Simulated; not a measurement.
# Li3LaBi2, PBE: a self-consistent calculation at fixed positions

Program: an electronic-structure code (development build), plane waves with its own PAW datasets. The cell matches entry 2020120 of the Crystallography Open Database, at 1.000 times its volume per atom.

## Input

Lengths are in Å, energies in eV and positions fractional. Keys for the starting density, mixing and convergence are left out.

```yaml
crystal:
  lattice:
    - [4.700457, 0.0, 0.0]
    - [-2.350228, 4.07072, 0.0]
    - [0.0, 0.0, 7.542229]
  atoms:
    - { symbol: Li, position: [0.3333, 0.6667, 0.646] }
    - { symbol: Li, position: [0.6667, 0.3333, 0.354] }
    - { symbol: Li, position: [0.0, 0.0, 0.5] }
    - { symbol: La, position: [0.0, 0.0, 0.0] }
    - { symbol: Bi, position: [0.3333, 0.6667, 0.25575] }
    - { symbol: Bi, position: [0.6667, 0.3333, 0.74425] }
kpoints:
  mp_grid: { grid: [5, 5, 3], shift: [0.0, 0.0, 0.5] }
magnetization:
  spin_polarized: false
scf:
  occupations: { method: fermi_dirac }
  lower_state_search: "off"
hamiltonian:
  pseudopotentials: { kind: paw }
  xc: pbe
basis:
  ecutwfc: 420
```

## Result

- Free energy: -31661.7411 eV per cell, -5276.9569 eV per atom (its zero depends on the PAW datasets)
- Energy extrapolated to zero smearing: -31661.7337 eV per cell
- Valence electrons: 50
- k-points at the start of the run: 24
- Spin: not polarised

Electrons near each atom are the smooth valence density's integral over a sphere (radii in Å: Li 1.40, La 1.40, Bi 1.40). The spheres may overlap, only waves up to 11 Å⁻¹ are summed, and the values aren't ionic charges.

| Atom | Electrons |
|---|---|
| Li 1 | 2.74 |
| Li 2 | 2.74 |
| Li 3 | 2.50 |
| La 4 | 8.18 |
| Bi 5 | 13.03 |
| Bi 6 | 13.03 |

Long-wave Fourier components of the smooth valence density, as its integral over the cell times exp(-iG·r), in electrons:

| h k l | d, Å | Re | Im |
|---|---|---|---|
| 0 0 1 | 7.542 | 2.18 | 0.00 |
| 0 1 0 | 4.071 | -4.46 | 0.00 |
| 1 0 0 | 4.071 | -4.46 | 0.00 |
| 1 -1 0 | 4.071 | -4.47 | 0.00 |
| 0 0 2 | 3.771 | -13.2 | 0.00 |
| 0 1 1 | 3.582 | 18.3 | 0.00 |
| 0 1 -1 | 3.582 | -8.79 | 0.00 |
| 1 0 1 | 3.582 | -8.79 | 0.00 |
| 1 0 -1 | 3.582 | 18.3 | 0.00 |
| 1 -1 1 | 3.582 | 18.3 | 0.00 |
| 1 -1 -1 | 3.582 | -8.79 | 0.00 |
| 0 1 2 | 2.766 | 14.9 | 0.00 |
| 0 1 -2 | 2.766 | 10.7 | 0.00 |
| 1 0 2 | 2.766 | 10.7 | 0.00 |

This state isn't known to be the ground state.
